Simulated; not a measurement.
# Mn2O6La2, r2SCAN: a self-consistent calculation at fixed positions

Program: an electronic-structure code (development build), plane waves with its own PAW datasets. The cell is a known structure type with other elements put in, at an estimated volume. It was generated, and needn't be a real material.

## Input

Lengths are in Å, energies in eV and positions fractional. Keys for the starting density, mixing and convergence are left out.

```yaml
crystal:
  lattice:
    - [4.00064064, 0.0, 0.0]
    - [0.0, 4.00064064, 0.0]
    - [0.0, 0.0, 8.00128127]
  atoms:
    - { symbol: Mn, position: [0.0, 0.0, 0.0], spin: 4.0 }
    - { symbol: Mn, position: [0.0, 0.0, 0.5], spin: 4.0 }
    - { symbol: O, position: [0.5, 0.0, 0.0] }
    - { symbol: O, position: [0.5, 0.0, 0.5] }
    - { symbol: O, position: [0.0, 0.5, 0.0] }
    - { symbol: O, position: [0.0, 0.5, 0.5] }
    - { symbol: O, position: [0.0, 0.0, 0.25] }
    - { symbol: O, position: [0.0, 0.0, 0.75] }
    - { symbol: La, position: [0.5, 0.5, 0.25] }
    - { symbol: La, position: [0.5, 0.5, 0.75] }
kpoints:
  mp_grid: { grid: [5, 5, 3], shift: [0.5, 0.5, 0.0] }
magnetization:
  spin_polarized: true
scf:
  occupations: { method: gaussian, width: 0.0945 }
hamiltonian:
  pseudopotentials: { kind: paw }
  xc: r2scan
basis:
  ecutwfc: 500
```

## Result

- Free energy: -23762.5556 eV per cell, -2376.2556 eV per atom (its zero depends on the PAW datasets)
- Energy extrapolated to zero smearing: -23762.5528 eV per cell
- Valence electrons: 88
- k-points at the start of the run: 12
- Spin: collinear
- Total spin moment of the cell: about 8.0 μB

Electrons near each atom are the smooth valence density's integral over a sphere (radii in Å: Mn 1.40, O 0.95, La 1.40). The spheres may overlap, only waves up to 11 Å⁻¹ are summed, and the values aren't ionic charges. The spin moments are the program's own, from other spheres that don't overlap.

| Atom | Electrons | Spin moment, μB |
|---|---|---|
| Mn 1 | 15.01 | 3.43 |
| Mn 2 | 15.01 | 3.43 |
| O 3 | 5.70 | 0.02 |
| O 4 | 5.70 | 0.02 |
| O 5 | 5.70 | 0.02 |
| O 6 | 5.70 | 0.02 |
| O 7 | 5.71 | 0.03 |
| O 8 | 5.71 | 0.03 |
| La 9 | 7.97 | 0.01 |
| La 10 | 7.97 | 0.01 |

Long-wave Fourier components of the smooth valence density, as its integral over the cell times exp(-iG·r), in electrons:

| h k l | d, Å | Re | Im |
|---|---|---|---|
| 0 1 0 | 4.001 | 22.4 | 0.00 |
| 1 0 0 | 4.001 | 22.4 | 0.00 |
| 0 0 2 | 4.001 | 22.3 | 0.00 |
| 1 1 0 | 2.829 | 18.2 | 0.00 |
| 1 -1 0 | 2.829 | 18.2 | 0.00 |
| 0 1 2 | 2.829 | 18.2 | 0.00 |
| 0 1 -2 | 2.829 | 18.2 | 0.00 |
| 1 0 2 | 2.829 | 18.2 | 0.00 |
| 1 0 -2 | 2.829 | 18.2 | 0.00 |
| 1 1 2 | 2.310 | -9.26 | 0.00 |
| 1 1 -2 | 2.310 | -9.26 | 0.00 |
| 1 -1 2 | 2.310 | -9.26 | 0.00 |
| 1 -1 -2 | 2.310 | -9.26 | 0.00 |
| 0 2 0 | 2.000 | 36.0 | 0.00 |

This state isn't known to be the ground state.
